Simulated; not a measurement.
# Ce6C3B2Ho3, PBE: a self-consistent calculation at fixed positions

Program: an electronic-structure code (development build), plane waves with its own PAW datasets. The cell is a known structure type with other elements put in, then strained and with its atoms displaced. It was generated, and needn't be a real material.

## Input

Lengths are in Å, energies in eV and positions fractional. Keys for the starting density, mixing and convergence are left out.

```yaml
crystal:
  lattice:
    - [8.510505, 0.000329, 0.000542]
    - [0.000146, 3.776633, -0.00576]
    - [-3.873723, -0.01435, 9.310475]
  atoms:
    - { symbol: Ce, position: [0.375364, 0.501623, 0.220059] }
    - { symbol: Ce, position: [0.630186, 0.493799, 0.775279] }
    - { symbol: Ce, position: [0.288729, 0.994756, 0.489352] }
    - { symbol: Ce, position: [0.710048, 0.010022, 0.515572] }
    - { symbol: C, position: [0.502202, 0.493996, 0.501887] }
    - { symbol: B, position: [0.090365, 0.005144, 0.063421] }
    - { symbol: B, position: [0.911651, 0.992801, 0.930937] }
    - { symbol: Ho, position: [0.647589, 0.997313, 0.18405] }
    - { symbol: Ho, position: [0.349323, 0.992762, 0.816078] }
    - { symbol: Ho, position: [0.997617, 0.501424, 0.502649] }
    - { symbol: Ce, position: [0.947852, 0.507554, 0.164062] }
    - { symbol: Ce, position: [0.060286, 0.492113, 0.837176] }
    - { symbol: C, position: [0.156411, 0.004696, 0.220223] }
    - { symbol: C, position: [0.826797, 0.000844, 0.772459] }
kpoints:
  mp_grid: { grid: [3, 5, 2], shift: [0.0, 0.5, 0.5] }
magnetization:
  spin_polarized: false
scf:
  occupations: { method: fermi_dirac }
  lower_state_search: "off"
hamiltonian:
  pseudopotentials: { kind: paw }
  xc: pbe
basis:
  ecutwfc: 420
```

## Result

- Free energy: -74470.1836 eV per cell, -5319.2988 eV per atom (its zero depends on the PAW datasets)
- Energy extrapolated to zero smearing: -74468.9835 eV per cell
- Valence electrons: 153
- k-points at the start of the run: 15
- Spin: not polarised

Electrons near each atom are the smooth valence density's integral over a sphere (radii in Å: Ce 1.40, C 1.06, B 1.15, Ho 1.40). The spheres may overlap, only waves up to 11 Å⁻¹ are summed, and the values aren't ionic charges.

| Atom | Electrons |
|---|---|
| Ce 1 | 9.44 |
| Ce 2 | 9.47 |
| Ce 3 | 9.49 |
| Ce 4 | 9.55 |
| C 5 | 3.63 |
| B 6 | 3.53 |
| B 7 | 3.49 |
| Ho 8 | 19.09 |
| Ho 9 | 19.09 |
| Ho 10 | 19.12 |
| Ce 11 | 9.51 |
| Ce 12 | 9.50 |
| C 13 | 4.00 |
| C 14 | 4.01 |

Long-wave Fourier components of the smooth valence density, as its integral over the cell times exp(-iG·r), in electrons:

| h k l | d, Å | Re | Im |
|---|---|---|---|
| 0 0 1 | 9.311 | -7.97 | 0.84 |
| 1 0 0 | 7.858 | 1.03 | 0.03 |
| 1 0 -1 | 7.618 | -18.6 | -1.27 |
| 1 0 1 | 5.114 | 2.81 | -0.65 |
| 1 0 -2 | 4.918 | 6.22 | -0.17 |
| 0 0 2 | 4.655 | -12.4 | -1.68 |
| 2 0 -1 | 4.252 | 8.90 | 1.22 |
| 2 0 0 | 3.929 | 6.28 | -0.74 |
| 2 0 -2 | 3.809 | 28.9 | 2.04 |
| 0 1 0 | 3.777 | 9.55 | 0.53 |
| 0 1 -1 | 3.503 | 14.1 | 0.55 |
| 0 1 1 | 3.496 | 14.7 | 0.45 |
| 1 0 2 | 3.464 | 40.3 | -0.16 |
| 1 -1 0 | 3.405 | -29.8 | 0.01 |

This state isn't known to be the ground state.
